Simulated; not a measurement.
# O3ZnHg2Cs4, PBE: a self-consistent calculation at fixed positions

Program: an electronic-structure code (development build), plane waves with its own PAW datasets. The cell is a crystal's, with a point defect. It was generated, and needn't be a real material.

## Input

Lengths are in Å, energies in eV and positions fractional. Keys for the starting density, mixing and convergence are left out.

```yaml
crystal:
  lattice:
    - [-0.00136, 8.54947, -0.001766]
    - [4.27287, -0.00068, 0.000379]
    - [2.135463, 2.138501, -7.127959]
  atoms:
    - { symbol: O, position: [0.033759, 0.139142, 0.731591] }
    - { symbol: O, position: [0.550364, 0.196131, 0.735735] }
    - { symbol: Zn, position: [0.415686, 0.803545, 0.30725] }
    - { symbol: O, position: [0.911737, 0.801039, 0.288748] }
    - { symbol: Hg, position: [0.017512, 0.040523, 0.952744] }
    - { symbol: Hg, position: [0.540485, 0.992163, 0.009638] }
    - { symbol: Cs, position: [0.158088, 0.373427, 0.311791] }
    - { symbol: Cs, position: [0.680609, 0.322167, 0.296307] }
    - { symbol: Cs, position: [0.303458, 0.566598, 0.724405] }
    - { symbol: Cs, position: [0.769331, 0.679239, 0.72486] }
kpoints:
  mp_grid: { grid: [3, 5, 3], shift: [0.5, 0.0, 0.0] }
magnetization:
  spin_polarized: true
scf:
  occupations: { method: fermi_dirac }
hamiltonian:
  pseudopotentials: { kind: paw }
  xc: pbe
total_charge: 2
basis:
  ecutwfc: 420
```

## Result

- Free energy: -55340.5158 eV per cell, -5534.0516 eV per atom (its zero depends on the PAW datasets)
- Energy extrapolated to zero smearing: -55340.4519 eV per cell
- Valence electrons: 104
- k-points at the start of the run: 23
- Spin: collinear, with every site's spin moment under 0.01 μB

Electrons near each atom are the smooth valence density's integral over a sphere (radii in Å: O 0.95, Zn 1.40, Hg 1.40, Cs 1.40). The spheres may overlap, only waves up to 11 Å⁻¹ are summed, and the values aren't ionic charges.

| Atom | Electrons |
|---|---|
| O 1 | 5.97 |
| O 2 | 5.52 |
| Zn 3 | 11.43 |
| O 4 | 5.39 |
| Hg 5 | 19.49 |
| Hg 6 | 18.81 |
| Cs 7 | 6.65 |
| Cs 8 | 6.68 |
| Cs 9 | 6.68 |
| Cs 10 | 6.70 |

Long-wave Fourier components of the smooth valence density, as its integral over the cell times exp(-iG·r), in electrons:

| h k l | d, Å | Re | Im |
|---|---|---|---|
| 1 0 0 | 8.188 | -4.63 | 1.66 |
| 0 0 1 | 7.128 | 21.9 | 0.53 |
| 1 0 1 | 6.357 | -0.35 | 12.2 |
| 1 0 -1 | 4.743 | 2.63 | -4.03 |
| 2 0 1 | 4.095 | 33.8 | -9.96 |
| 2 0 0 | 4.094 | 30.8 | -6.82 |
| 0 1 0 | 4.093 | 28.0 | 0.69 |
| 0 1 1 | 4.093 | 40.0 | -2.30 |
| 1 -1 0 | 3.789 | -0.30 | 11.2 |
| 1 1 1 | 3.788 | -5.05 | 4.61 |
| 1 0 2 | 3.678 | 4.59 | 9.15 |
| 0 0 2 | 3.564 | -9.66 | 14.6 |
| 1 -1 -1 | 3.546 | -0.77 | -9.19 |
| 1 1 0 | 3.546 | 1.02 | -3.37 |

This state isn't known to be the ground state.
